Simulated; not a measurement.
# F6NaTl2RhFe, PBE: a self-consistent calculation at fixed positions

Program: an electronic-structure code (development build), plane waves with its own PAW datasets. The cell is a crystal's, with a point defect. It was generated, and needn't be a real material.

## Input

Lengths are in Å, energies in eV and positions fractional. Keys for the starting density, mixing and convergence are left out.

```yaml
crystal:
  lattice:
    - [0.039273, 4.483083, 4.323013]
    - [4.300878, -0.066074, 4.42836]
    - [4.044915, 4.332467, 0.189889]
  atoms:
    - { symbol: F, position: [0.755062, 0.228265, 0.251075], spin: 0.0 }
    - { symbol: F, position: [0.260529, 0.763518, 0.231], spin: 0.0 }
    - { symbol: F, position: [0.222644, 0.766553, 0.762323], spin: 0.0 }
    - { symbol: F, position: [0.756928, 0.243264, 0.753187], spin: 0.0 }
    - { symbol: F, position: [0.237546, 0.213682, 0.781115], spin: 0.0 }
    - { symbol: F, position: [0.783155, 0.755148, 0.255423], spin: 0.0 }
    - { symbol: Na, position: [0.507231, 0.476802, 0.501089], spin: 0.0 }
    - { symbol: Tl, position: [0.241111, 0.232566, 0.278009], spin: 0.0 }
    - { symbol: Tl, position: [0.754791, 0.739583, 0.7691], spin: 0.0 }
    - { symbol: Rh, position: [0.025882, 0.96545, 0.031623], spin: 1.0 }
    - { symbol: Fe, position: [0.44047, 0.547798, 0.897328], spin: -4.0 }
kpoints:
  mp_grid: { grid: [4, 4, 4], shift: [0.5, 0.0, 0.0] }
magnetization:
  spin_polarized: true
scf:
  occupations: { method: fermi_dirac }
hamiltonian:
  pseudopotentials: { kind: paw }
  xc: pbe
total_charge: 1
basis:
  ecutwfc: 420
```

## Result

- Free energy: -40113.4852 eV per cell, -3646.6805 eV per atom (its zero depends on the PAW datasets)
- Energy extrapolated to zero smearing: -40113.4285 eV per cell
- Valence electrons: 109
- k-points at the start of the run: 32
- Spin: collinear
- Total spin moment of the cell: about -3.0 μB

Electrons near each atom are the smooth valence density's integral over a sphere (radii in Å: F 0.96, Na 1.40, Tl 1.40, Rh 1.40, Fe 1.40). The spheres may overlap, only waves up to 11 Å⁻¹ are summed, and the values aren't ionic charges. The spin moments are the program's own, from other spheres that don't overlap.

| Atom | Electrons | Spin moment, μB |
|---|---|---|
| F 1 | 6.67 | 0.00 |
| F 2 | 6.70 | 0.00 |
| F 3 | 6.89 | -0.11 |
| F 4 | 6.65 | -0.04 |
| F 5 | 6.68 | -0.01 |
| F 6 | 6.69 | -0.01 |
| Na 7 | 8.59 | 0.00 |
| Tl 8 | 11.19 | -0.03 |
| Tl 9 | 11.19 | -0.02 |
| Rh 10 | 16.60 | 0.19 |
| Fe 11 | 16.81 | -2.36 |

Long-wave Fourier components of the smooth valence density, as its integral over the cell times exp(-iG·r), in electrons:

| h k l | d, Å | Re | Im |
|---|---|---|---|
| 0 1 0 | 5.119 | -2.85 | 6.07 |
| 1 1 1 | 5.013 | 18.9 | 6.12 |
| 1 0 0 | 4.939 | -3.09 | -6.82 |
| 0 0 1 | 4.716 | 18.4 | 5.44 |
| 1 0 1 | 4.436 | 6.78 | -15.9 |
| 1 1 0 | 4.272 | 28.2 | 0.38 |
| 0 1 1 | 4.142 | 2.61 | -1.61 |
| 2 1 1 | 3.112 | 15.5 | -10.1 |
| 1 -1 0 | 3.108 | 29.2 | -1.11 |
| 1 2 1 | 3.085 | 10.6 | -3.06 |
| 0 1 -1 | 3.044 | 12.7 | 17.0 |
| 1 1 2 | 2.952 | 21.1 | 3.17 |
| 1 0 -1 | 2.874 | 8.71 | 2.29 |
| 1 -1 1 | 2.690 | 5.79 | 6.37 |

This state isn't known to be the ground state.
